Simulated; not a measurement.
# O6Ti2Hg2, r2SCAN: a self-consistent calculation at fixed positions

Program: an electronic-structure code (development build), plane waves with its own PAW datasets. The cell is a slab in vacuum. It was generated, and needn't be a real material.

## Input

Lengths are in Å, energies in eV and positions fractional. Keys for the starting density, mixing and convergence are left out.

```yaml
crystal:
  lattice:
    - [5.457545, 0.0, 0.0]
    - [2.70645, -4.64389, 0.0]
    - [0.0, 0.0, 20.40845315]
  atoms:
    - { symbol: O, position: [0.784935, 0.964497, 0.46866989] }
    - { symbol: O, position: [0.383541, 0.791716, 0.46927676] }
    - { symbol: O, position: [0.969142, 0.382119, 0.46939508] }
    - { symbol: O, position: [0.033103, 0.638606, 0.58314077] }
    - { symbol: O, position: [0.626592, 0.446488, 0.57585716] }
    - { symbol: O, position: [0.45442, 0.055126, 0.58350592] }
    - { symbol: Ti, position: [0.04142, 0.040226, 0.41649408], spin: 1.0 }
    - { symbol: Ti, position: [0.689386, 0.734183, 0.52298391], spin: 1.0 }
    - { symbol: Hg, position: [0.368267, 0.389781, 0.46873782] }
    - { symbol: Hg, position: [0.02065, 0.063346, 0.57857111] }
kpoints:
  mp_grid: { grid: [4, 4, 1], shift: [0.0, 0.5, 0.0] }
magnetization:
  spin_polarized: true
scf:
  occupations: { method: methfessel_paxton, width: 0.1274 }
hamiltonian:
  pseudopotentials: { kind: paw }
  xc: r2scan
efield:
  axis: 3
  dipole_correction: true
  amplitude: 0.275
basis:
  ecutwfc: 500
```

## Result

- Free energy: -36071.1203 eV per cell, -3607.1120 eV per atom (its zero depends on the PAW datasets)
- Energy extrapolated to zero smearing: -36071.1199 eV per cell
- Valence electrons: 100
- k-points at the start of the run: 8
- Spin: collinear
- Total spin moment of the cell: about -0.1 μB

Electrons near each atom are the smooth valence density's integral over a sphere (radii in Å: O 0.95, Ti 1.40, Hg 1.40). The spheres may overlap, only waves up to 11 Å⁻¹ are summed, and the values aren't ionic charges. The spin moments are the program's own, from other spheres that don't overlap.

| Atom | Electrons | Spin moment, μB |
|---|---|---|
| O 1 | 5.71 | -0.03 |
| O 2 | 5.72 | -0.03 |
| O 3 | 5.66 | -0.05 |
| O 4 | 5.41 | -0.65 |
| O 5 | 5.52 | -0.28 |
| O 6 | 5.46 | -0.38 |
| Ti 7 | 11.05 | 0.56 |
| Ti 8 | 11.73 | 0.10 |
| Hg 9 | 18.50 | 0.00 |
| Hg 10 | 18.48 | -0.04 |

Long-wave Fourier components of the smooth valence density, as its integral over the cell times exp(-iG·r), in electrons:

| h k l | d, Å | Re | Im |
|---|---|---|---|
| 0 0 1 | 20.409 | -91.8 | 6.63 |
| 0 0 2 | 10.204 | 70.1 | -10.5 |
| 0 0 3 | 6.803 | -41.2 | 9.53 |
| 0 0 4 | 5.102 | 13.0 | -3.49 |
| 1 0 0 | 4.715 | 9.29 | -3.80 |
| 1 1 0 | 4.696 | 10.7 | -1.94 |
| 0 1 0 | 4.644 | 9.59 | -6.34 |
| 1 0 1 | 4.594 | -10.4 | 5.59 |
| 1 0 -1 | 4.594 | -3.13 | 0.77 |
| 1 1 1 | 4.576 | -5.36 | 0.56 |
| 1 1 -1 | 4.576 | -11.6 | 1.38 |
| 0 1 1 | 4.528 | -8.39 | 7.94 |
| 0 1 -1 | 4.528 | -5.85 | 2.65 |
| 1 0 2 | 4.280 | 6.88 | -6.05 |

This state isn't known to be the ground state.
